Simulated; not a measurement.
# B2P2O8, a composed functional: a self-consistent calculation at fixed positions

Program: an electronic-structure code (development build), plane waves with its own PAW datasets. The cell is a known structure type with other elements put in, at an estimated volume. It was generated, and needn't be a real material.

## Input

Lengths are in Å, energies in eV and positions fractional. Keys for the starting density, mixing and convergence are left out.

```yaml
crystal:
  lattice:
    - [-3.082637, 3.082637, 2.699916]
    - [3.082637, -3.082637, 2.699916]
    - [3.082637, 3.082637, -2.699916]
  atoms:
    - { symbol: B, position: [0.875, 0.125, 0.75] }
    - { symbol: B, position: [0.125, 0.875, 0.25] }
    - { symbol: P, position: [0.625, 0.375, 0.25] }
    - { symbol: P, position: [0.375, 0.625, 0.75] }
    - { symbol: O, position: [0.289, 0.215, 0.074] }
    - { symbol: O, position: [0.215, 0.641, 0.926] }
    - { symbol: O, position: [0.641, 0.215, 0.426] }
    - { symbol: O, position: [0.215, 0.289, 0.574] }
    - { symbol: O, position: [0.711, 0.785, 0.926] }
    - { symbol: O, position: [0.785, 0.711, 0.426] }
    - { symbol: O, position: [0.359, 0.785, 0.574] }
    - { symbol: O, position: [0.785, 0.359, 0.074] }
kpoints:
  mp_grid: { grid: [5, 5, 4], shift: [0.0, 0.0, 0.5] }
magnetization:
  spin_polarized: false
scf:
  occupations: { method: fermi_dirac }
  lower_state_search: "off"
hamiltonian:
  pseudopotentials: { kind: paw }
  xc:
    exchange: { pbe: { weight: 1.0, kappa: 1.295, mu: 0.2669 } }
    correlation: lyp
basis:
  ecutwfc: 420
```

## Result

- Free energy: -6422.9309 eV per cell, -535.2442 eV per atom (its zero depends on the PAW datasets)
- Energy extrapolated to zero smearing: -6422.9282 eV per cell
- Valence electrons: 64
- k-points at the start of the run: 30
- Spin: not polarised

Electrons near each atom are the smooth valence density's integral over a sphere (radii in Å: B 1.15, P 1.39, O 0.95). The spheres may overlap, only waves up to 11 Å⁻¹ are summed, and the values aren't ionic charges.

| Atom | Electrons |
|---|---|
| B 1 | 1.83 |
| B 2 | 1.83 |
| P 3 | 13.43 |
| P 4 | 13.43 |
| O 5 | 6.08 |
| O 6 | 6.08 |
| O 7 | 6.08 |
| O 8 | 6.08 |
| O 9 | 6.08 |
| O 10 | 6.08 |
| O 11 | 6.08 |
| O 12 | 6.08 |

Long-wave Fourier components of the smooth valence density, as its integral over the cell times exp(-iG·r), in electrons:

| h k l | d, Å | Re | Im |
|---|---|---|---|
| 1 0 0 | 4.062 | -6.03 | 0.00 |
| 1 0 -1 | 4.062 | -6.03 | 0.00 |
| 0 1 0 | 4.062 | -6.03 | 0.00 |
| 0 1 -1 | 4.062 | 6.03 | 0.00 |
| 1 -1 1 | 3.083 | -12.6 | 0.00 |
| 1 -1 -1 | 3.083 | 12.6 | 0.00 |
| 0 1 -2 | 2.456 | 9.46 | 0.00 |
| 1 0 1 | 2.456 | 9.46 | 0.00 |
| 1 -2 1 | 2.456 | 9.46 | 0.00 |
| 0 1 1 | 2.456 | -9.46 | 0.00 |
| 1 0 -2 | 2.456 | 9.46 | 0.00 |
| 2 -1 0 | 2.456 | 9.46 | 0.00 |
| 2 -1 -1 | 2.456 | -9.46 | 0.00 |
| 1 -2 0 | 2.456 | 9.46 | 0.00 |

This state isn't known to be the ground state.
